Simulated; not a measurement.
# AsH2, a composed functional: a self-consistent calculation at fixed positions

Program: an electronic-structure code (development build), plane waves with its own PAW datasets. The system is an isolated atom, molecule or cluster in a periodic box.

## Input

Lengths are in Å, energies in eV and positions fractional. Keys for the starting density, mixing and convergence are left out.

```yaml
crystal:
  lattice:
    - [11.095018, 0.0, 0.0]
    - [0.0, 10.347768, 0.0]
    - [0.0, 0.0, 10.679148]
  atoms:
    - { symbol: As, position: [0.541642319, 0.551455337, 0.532188639], spin: 1.0 }
    - { symbol: H, position: [0.577541116, 0.448544663, 0.430095106] }
    - { symbol: H, position: [0.422458884, 0.488606587, 0.569904894] }
kpoints:
  mp_grid: { grid: [1, 1, 1], shift: [0.0, 0.0, 0.0] }
magnetization:
  spin_polarized: true
scf:
  occupations: { method: gaussian, width: 0.1342 }
hamiltonian:
  pseudopotentials: { kind: paw }
  xc: { exchange: r2scan, correlation: pbe }
basis:
  ecutwfc: 500
```

## Result

- Free energy: -4894.6567 eV per cell, -1631.5522 eV per atom (its zero depends on the PAW datasets)
- Energy extrapolated to zero smearing: -4894.6567 eV per cell
- Valence electrons: 17
- k-points at the start of the run: 1
- Spin: collinear
- Total spin moment of the cell: about 1.0 μB

Electrons near each atom are the smooth valence density's integral over a sphere (radii in Å: As 1.40, H 0.66). The spheres may overlap, only waves up to 11 Å⁻¹ are summed, and the values aren't ionic charges. The spin moments are the program's own, from other spheres that don't overlap.

| Atom | Electrons | Spin moment, μB |
|---|---|---|
| As 1 | 14.09 | 0.07 |
| H 2 | 0.67 | -0.01 |
| H 3 | 0.70 | -0.01 |

Long-wave Fourier components of the smooth valence density, as its integral over the cell times exp(-iG·r), in electrons:

| h k l | d, Å | Re | Im |
|---|---|---|---|
| 1 0 0 | 11.095 | -15.7 | 3.76 |
| 0 0 1 | 10.679 | -15.9 | 2.91 |
| 0 1 0 | 10.348 | -15.5 | 4.22 |
| 1 0 1 | 7.694 | 14.3 | -6.25 |
| 1 0 -1 | 7.694 | 15.1 | -0.84 |
| 1 1 0 | 7.567 | 13.3 | -7.36 |
| 1 -1 0 | 7.567 | 15.4 | 0.57 |
| 0 1 1 | 7.431 | 13.5 | -6.67 |
| 0 1 -1 | 7.431 | 15.5 | -1.34 |
| 1 1 1 | 6.174 | -11.2 | 9.15 |
| 1 1 -1 | 6.174 | -13.7 | 4.80 |
| 1 -1 1 | 6.174 | -15.0 | 2.22 |
| 1 -1 -1 | 6.174 | -13.9 | -3.35 |
| 2 0 0 | 5.548 | 12.3 | -6.57 |

This state isn't known to be the ground state.
